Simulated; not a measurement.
# HgSe4Cd, PBE: a self-consistent calculation at fixed positions

Program: an electronic-structure code (development build), plane waves with its own PAW datasets. The cell is a known structure type with other elements put in, then strained and with its atoms displaced. It was generated, and needn't be a real material.

## Input

Lengths are in Å, energies in eV and positions fractional. Keys for the starting density, mixing and convergence are left out.

```yaml
crystal:
  lattice:
    - [-0.063237, 0.039209, 4.594306]
    - [5.850262, -5.912401, 2.161346]
    - [5.854896, 5.853798, -2.329005]
  atoms:
    - { symbol: Hg, position: [0.009212, 0.998591, 0.993212] }
    - { symbol: Se, position: [0.432171, 0.012395, 0.27977] }
    - { symbol: Se, position: [0.56587, 0.290936, 0.98965] }
    - { symbol: Se, position: [0.14609, 0.994292, 0.716945] }
    - { symbol: Se, position: [0.851895, 0.722, 0.013082] }
    - { symbol: Cd, position: [0.755374, 0.496003, 0.496975] }
kpoints:
  mp_grid: { grid: [4, 2, 2], shift: [0.0, 0.5, 0.5] }
magnetization:
  spin_polarized: false
scf:
  occupations: { method: fermi_dirac }
  lower_state_search: "off"
hamiltonian:
  pseudopotentials: { kind: paw }
  xc: pbe
basis:
  ecutwfc: 420
```

## Result

- Free energy: -43937.6082 eV per cell, -7322.9347 eV per atom (its zero depends on the PAW datasets)
- Energy extrapolated to zero smearing: -43937.3328 eV per cell
- Valence electrons: 104
- k-points at the start of the run: 8
- Spin: not polarised

Electrons near each atom are the smooth valence density's integral over a sphere (radii in Å: Hg 1.40, Se 1.40, Cd 1.40). The spheres may overlap, only waves up to 11 Å⁻¹ are summed, and the values aren't ionic charges.

| Atom | Electrons |
|---|---|
| Hg 1 | 18.51 |
| Se 2 | 14.56 |
| Se 3 | 14.54 |
| Se 4 | 14.60 |
| Se 5 | 14.57 |
| Cd 6 | 18.50 |

Long-wave Fourier components of the smooth valence density, as its integral over the cell times exp(-iG·r), in electrons:

| h k l | d, Å | Re | Im |
|---|---|---|---|
| 0 1 0 | 8.350 | 23.5 | -0.68 |
| 0 0 1 | 8.270 | 24.0 | 0.12 |
| 0 1 -1 | 5.902 | 22.9 | -0.10 |
| 0 1 1 | 5.851 | 23.8 | 1.95 |
| 1 0 -1 | 4.316 | 5.77 | -16.9 |
| 1 0 0 | 4.305 | 8.04 | 15.2 |
| 1 1 -1 | 4.255 | 7.68 | 12.0 |
| 1 1 0 | 4.235 | 7.87 | -15.3 |
| 0 2 0 | 4.175 | 33.4 | 1.90 |
| 0 0 2 | 4.135 | 32.7 | 0.98 |
| 0 2 -1 | 3.740 | -24.0 | 0.82 |
| 0 1 -2 | 3.719 | -32.4 | 0.25 |
| 0 2 1 | 3.714 | -30.8 | 2.11 |
| 0 1 2 | 3.693 | -24.3 | 0.51 |

This state isn't known to be the ground state.
